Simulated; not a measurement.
# Ag6Cr6Se12, PBE: a self-consistent calculation at fixed positions

Program: an electronic-structure code (development build), plane waves with its own PAW datasets. The cell is a slab in vacuum. It was generated, and needn't be a real material.

## Input

Lengths are in Å, energies in eV and positions fractional. Keys for the starting density, mixing and convergence are left out.

```yaml
crystal:
  lattice:
    - [3.664708, 0.0, 0.0]
    - [-1.901442, -7.157414, 0.0]
    - [0.0, 0.0, 30.91432]
  atoms:
    - { symbol: Ag, position: [0.429852, 0.397579, 0.071333] }
    - { symbol: Ag, position: [0.959548, 0.317402, 0.16733] }
    - { symbol: Ag, position: [0.381044, 0.256023, 0.27132] }
    - { symbol: Ag, position: [0.884392, 0.187038, 0.373201] }
    - { symbol: Ag, position: [0.268255, 0.112962, 0.470709] }
    - { symbol: Ag, position: [0.827637, 0.066244, 0.578392] }
    - { symbol: Cr, position: [0.246719, 0.978384, 0.055734] }
    - { symbol: Cr, position: [0.730966, 0.868313, 0.153994] }
    - { symbol: Cr, position: [0.208107, 0.837799, 0.247459] }
    - { symbol: Cr, position: [0.696619, 0.75428, 0.356512] }
    - { symbol: Cr, position: [0.147133, 0.686335, 0.462479] }
    - { symbol: Cr, position: [0.531026, 0.611043, 0.564409] }
    - { symbol: Se, position: [0.604875, 0.690485, 0.08064] }
    - { symbol: Se, position: [0.162315, 0.686862, 0.176822] }
    - { symbol: Se, position: [0.528037, 0.607741, 0.281514] }
    - { symbol: Se, position: [0.995909, 0.526959, 0.382797] }
    - { symbol: Se, position: [0.48917, 0.480105, 0.484343] }
    - { symbol: Se, position: [0.940478, 0.416068, 0.589398] }
    - { symbol: Se, position: [0.850529, 0.160749, 0.018552] }
    - { symbol: Se, position: [0.260189, 0.08137, 0.123691] }
    - { symbol: Se, position: [0.816022, 0.050882, 0.224684] }
    - { symbol: Se, position: [0.253608, 0.960182, 0.330946] }
    - { symbol: Se, position: [0.689251, 0.893787, 0.429102] }
    - { symbol: Se, position: [0.133025, 0.79109, 0.531487] }
kpoints:
  mp_grid: { grid: [5, 3, 1], shift: [0.0, 0.5, 0.0] }
magnetization:
  spin_polarized: false
scf:
  occupations: { method: cold, width: 0.0775 }
  lower_state_search: "off"
hamiltonian:
  pseudopotentials: { kind: paw }
  xc: pbe
basis:
  ecutwfc: 420
```

## Result

- Free energy: -131435.5176 eV per cell, -5476.4799 eV per atom (its zero depends on the PAW datasets)
- Energy extrapolated to zero smearing: -131435.5155 eV per cell
- Valence electrons: 390
- k-points at the start of the run: 8
- Spin: not polarised

Electrons near each atom are the smooth valence density's integral over a sphere (radii in Å: Ag 1.40, Cr 1.40, Se 1.40). The spheres may overlap, only waves up to 11 Å⁻¹ are summed, and the values aren't ionic charges.

| Atom | Electrons |
|---|---|
| Ag 1 | 18.26 |
| Ag 2 | 18.00 |
| Ag 3 | 18.00 |
| Ag 4 | 18.03 |
| Ag 5 | 17.96 |
| Ag 6 | 17.88 |
| Cr 7 | 13.25 |
| Cr 8 | 13.59 |
| Cr 9 | 13.30 |
| Cr 10 | 13.43 |
| Cr 11 | 13.58 |
| Cr 12 | 13.34 |
| Se 13 | 15.31 |
| Se 14 | 15.23 |
| Se 15 | 15.01 |
| Se 16 | 15.07 |
| Se 17 | 15.09 |
| Se 18 | 15.06 |
| Se 19 | 14.92 |
| Se 20 | 15.28 |
| Se 21 | 15.20 |
| Se 22 | 15.13 |
| Se 23 | 15.17 |
| Se 24 | 15.23 |

Long-wave Fourier components of the smooth valence density, as the integral over the cell of the density times exp(-iG·r), in electrons:

| h k l | d, Å | Re | Im |
|---|---|---|---|
| 0 0 1 | 30.914 | -69.7 | -178 |
| 0 0 2 | 15.457 | 46.7 | -48.3 |
| 0 0 3 | 10.305 | -34.3 | -17.5 |
| 0 0 4 | 7.729 | -6.95 | -48.0 |
| 0 1 0 | 7.157 | 27.5 | 9.06 |
| 0 1 1 | 6.973 | 21.7 | -50.8 |
| 0 1 -1 | 6.973 | 2.44 | -0.97 |
| 0 1 2 | 6.495 | -17.6 | 2.50 |
| 0 1 -2 | 6.495 | 3.58 | -4.00 |
| 0 0 5 | 6.183 | 10.1 | 0.39 |
| 0 1 3 | 5.878 | 6.13 | -28.1 |
| 0 1 -3 | 5.878 | 2.16 | -18.0 |
| 0 1 4 | 5.251 | 2.04 | 10.3 |
| 0 1 -4 | 5.251 | 9.72 | -8.81 |

This state isn't known to be the ground state. Spin polarisation was switched off, and a magnetic state may lie much lower.
